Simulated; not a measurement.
# Sr2ZrO4, r2SCAN: a self-consistent calculation at fixed positions

Program: an electronic-structure code (development build), plane waves with its own PAW datasets. The cell is disordered. It was generated, and needn't be a real material.

## Input

Lengths are in Å, energies in eV and positions fractional. Keys for the starting density, mixing and convergence are left out.

```yaml
crystal:
  lattice:
    - [6.100131, -0.176646, -0.87673]
    - [0.319316, 3.824027, -0.304166]
    - [-0.594937, 0.569064, 4.607285]
  atoms:
    - { symbol: Sr, position: [0.074418, 0.239295, 0.789475] }
    - { symbol: Sr, position: [0.91382, 0.757924, 0.231375] }
    - { symbol: Zr, position: [0.528513, 0.023834, 0.672674] }
    - { symbol: O, position: [0.511059, 0.715167, 0.098813] }
    - { symbol: O, position: [0.671729, 0.515445, 0.523137] }
    - { symbol: O, position: [0.187404, 0.219932, 0.329517] }
    - { symbol: O, position: [0.39691, 0.38444, 0.221611] }
kpoints:
  mp_grid: { grid: [3, 5, 4], shift: [0.0, 0.0, 0.0] }
magnetization:
  spin_polarized: false
scf:
  occupations: { method: gaussian, width: 0.0999 }
  lower_state_search: "off"
hamiltonian:
  pseudopotentials: { kind: paw }
  xc: r2scan
basis:
  ecutwfc: 500
```

## Result

- Free energy: -13575.1970 eV per cell, -1939.3139 eV per atom (its zero depends on the PAW datasets)
- Energy extrapolated to zero smearing: -13575.1923 eV per cell
- Valence electrons: 56
- k-points at the start of the run: 31
- Spin: not polarised

Electrons near each atom are the smooth valence density's integral over a sphere (radii in Å: Sr 1.40, Zr 1.40, O 0.95). The spheres may overlap, only waves up to 11 Å⁻¹ are summed, and the values aren't ionic charges.

| Atom | Electrons |
|---|---|
| Sr 1 | 8.28 |
| Sr 2 | 8.26 |
| Zr 3 | 9.84 |
| O 4 | 5.60 |
| O 5 | 5.63 |
| O 6 | 5.72 |
| O 7 | 5.57 |

Long-wave Fourier components of the smooth valence density, as its integral over the cell times exp(-iG·r), in electrons:

| h k l | d, Å | Re | Im |
|---|---|---|---|
| 1 0 0 | 5.920 | -6.27 | -0.91 |
| 0 0 1 | 4.501 | -3.94 | -4.89 |
| 1 0 -1 | 4.171 | 5.23 | -1.67 |
| 0 1 0 | 3.836 | -0.81 | -3.89 |
| 1 1 0 | 3.338 | -11.3 | -5.33 |
| 1 0 1 | 3.189 | -2.11 | -3.89 |
| 1 -1 0 | 3.113 | 11.9 | 1.52 |
| 0 1 1 | 2.998 | 5.79 | 12.1 |
| 2 0 0 | 2.960 | 9.95 | -4.96 |
| 2 0 -1 | 2.856 | -4.38 | 2.24 |
| 0 1 -1 | 2.848 | -4.85 | -2.76 |
| 1 1 -1 | 2.832 | -3.63 | 2.89 |
| 1 -1 -1 | 2.816 | 4.75 | 20.2 |
| 1 1 1 | 2.552 | 7.56 | -0.43 |

This state isn't known to be the ground state.
